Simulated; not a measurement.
# MnTiO3, RPBE: a self-consistent calculation at fixed positions

Program: an electronic-structure code (development build), plane waves with its own PAW datasets. The cell is a known structure type with other elements put in, at an estimated volume. It was generated, and needn't be a real material.

## Input

Lengths are in Å, energies in eV and positions fractional. Keys for the starting density, mixing and convergence are left out.

```yaml
crystal:
  lattice:
    - [3.60648103, 0.0, 0.0]
    - [0.0, 3.60648103, 0.0]
    - [0.0, 0.0, 3.60648103]
  atoms:
    - { symbol: Mn, position: [0.0, 0.0, 0.0] }
    - { symbol: Ti, position: [0.5, 0.5, 0.5] }
    - { symbol: O, position: [0.0, 0.5, 0.5] }
    - { symbol: O, position: [0.5, 0.0, 0.5] }
    - { symbol: O, position: [0.5, 0.5, 0.0] }
kpoints:
  mp_grid: { grid: [5, 5, 5], shift: [0.5, 0.5, 0.5] }
magnetization:
  spin_polarized: false
scf:
  occupations: { method: fermi_dirac, width: 0.0174 }
  lower_state_search: "off"
hamiltonian:
  pseudopotentials: { kind: paw }
  xc: rpbe
basis:
  ecutwfc: 420
```

## Result

- Free energy: -8112.5095 eV per cell, -1622.5019 eV per atom (its zero depends on the PAW datasets)
- Energy extrapolated to zero smearing: -8112.5051 eV per cell
- Valence electrons: 45
- k-points at the start of the run: 10
- Spin: not polarised

Electrons near each atom are the smooth valence density's integral over a sphere (radii in Å: Mn 1.40, Ti 1.40, O 0.95). The spheres may overlap, only waves up to 11 Å⁻¹ are summed, and the values aren't ionic charges.

| Atom | Electrons |
|---|---|
| Mn 1 | 13.79 |
| Ti 2 | 13.96 |
| O 3 | 5.84 |
| O 4 | 5.84 |
| O 5 | 5.84 |

Long-wave Fourier components of the smooth valence density, as the integral over the cell of the density times exp(-iG·r), in electrons:

| h k l | d, Å | Re | Im |
|---|---|---|---|
| 0 0 1 | 3.607 | -1.80 | 0.00 |
| 0 1 0 | 3.607 | -1.80 | 0.00 |
| 1 0 0 | 3.607 | -1.80 | 0.00 |
| 0 1 1 | 2.550 | 11.6 | 0.00 |
| 0 1 -1 | 2.550 | 11.6 | 0.00 |
| 1 0 1 | 2.550 | 11.6 | 0.00 |
| 1 0 -1 | 2.550 | 11.6 | 0.00 |
| 1 1 0 | 2.550 | 11.6 | 0.00 |
| 1 -1 0 | 2.550 | 11.6 | 0.00 |
| 1 1 1 | 2.082 | 12.5 | 0.00 |
| 1 1 -1 | 2.082 | 12.5 | 0.00 |
| 1 -1 1 | 2.082 | 12.5 | 0.00 |
| 1 -1 -1 | 2.082 | 12.5 | 0.00 |
| 0 0 2 | 1.803 | 18.9 | 0.00 |

This state isn't known to be the ground state. Spin polarisation was switched off, and a magnetic state may lie much lower.
